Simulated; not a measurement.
# N6Ga2, a composed functional: a self-consistent calculation at fixed positions

Program: an electronic-structure code (development build), plane waves with its own PAW datasets. The cell is a known structure type with other elements put in, at an estimated volume. It was generated, and needn't be a real material.

## Input

Lengths are in Å, energies in eV and positions fractional. Keys for the starting density, mixing and convergence are left out.

```yaml
crystal:
  lattice:
    - [0.0, 5.321871, 0.0]
    - [4.637908, -2.660935, 0.0]
    - [-1.444808, 2.660935, -4.445303]
  atoms:
    - { symbol: "N", position: [0.7369, 0.0, 0.0] }
    - { symbol: "N", position: [0.2631, 0.0, 0.0] }
    - { symbol: "N", position: [0.30765, 0.1744, 0.5591] }
    - { symbol: "N", position: [0.69235, 0.8256, 0.4409] }
    - { symbol: "N", position: [0.17873, 0.55276, 0.1953] }
    - { symbol: "N", position: [0.82127, 0.44724, 0.8047] }
    - { symbol: Ga, position: [0.34131, 0.91264, 0.23002] }
    - { symbol: Ga, position: [0.65869, 0.08736, 0.76998] }
kpoints:
  mp_grid: { grid: [4, 4, 4], shift: [0.0, 0.0, 0.5] }
magnetization:
  spin_polarized: false
scf:
  occupations: { method: fermi_dirac }
  lower_state_search: "off"
hamiltonian:
  pseudopotentials: { kind: paw }
  xc:
    exchange: { pbe: { weight: 1.0, kappa: 0.47, mu: 0.1002 } }
    correlation: lda
basis:
  ecutwfc: 420
```

## Result

- Free energy: -9778.7430 eV per cell, -1222.3429 eV per atom (its zero depends on the PAW datasets)
- Energy extrapolated to zero smearing: -9778.5505 eV per cell
- Valence electrons: 56
- k-points at the start of the run: 20
- Spin: not polarised

Electrons near each atom are the smooth valence density's integral over a sphere (radii in Å: N 1.02, Ga 1.40). The spheres may overlap, only waves up to 11 Å⁻¹ are summed, and the values aren't ionic charges.

| Atom | Electrons |
|---|---|
| N 1 | 4.66 |
| N 2 | 4.66 |
| N 3 | 4.55 |
| N 4 | 4.55 |
| N 5 | 4.51 |
| N 6 | 4.51 |
| Ga 7 | 14.88 |
| Ga 8 | 14.88 |

Long-wave Fourier components of the smooth valence density, as its integral over the cell times exp(-iG·r), in electrons:

| h k l | d, Å | Re | Im |
|---|---|---|---|
| 0 0 1 | 4.445 | 6.05 | 0.00 |
| 0 1 0 | 4.411 | 22.2 | 0.00 |
| 1 0 0 | 4.347 | -11.4 | 0.00 |
| 1 -1 1 | 4.347 | -11.4 | 0.00 |
| 1 0 1 | 3.816 | -18.9 | 0.00 |
| 1 -1 0 | 3.816 | -18.9 | 0.00 |
| 0 1 -1 | 3.767 | -10.9 | 0.00 |
| 0 1 1 | 2.736 | 16.1 | 0.00 |
| 1 0 -1 | 2.688 | 18.3 | 0.00 |
| 1 -1 2 | 2.688 | 18.3 | 0.00 |
| 1 1 0 | 2.673 | -7.48 | 0.00 |
| 1 -2 1 | 2.673 | -7.48 | 0.00 |
| 2 -1 1 | 2.661 | 22.8 | 0.00 |
| 1 -1 -1 | 2.321 | -4.40 | 0.00 |

This state isn't known to be the ground state.
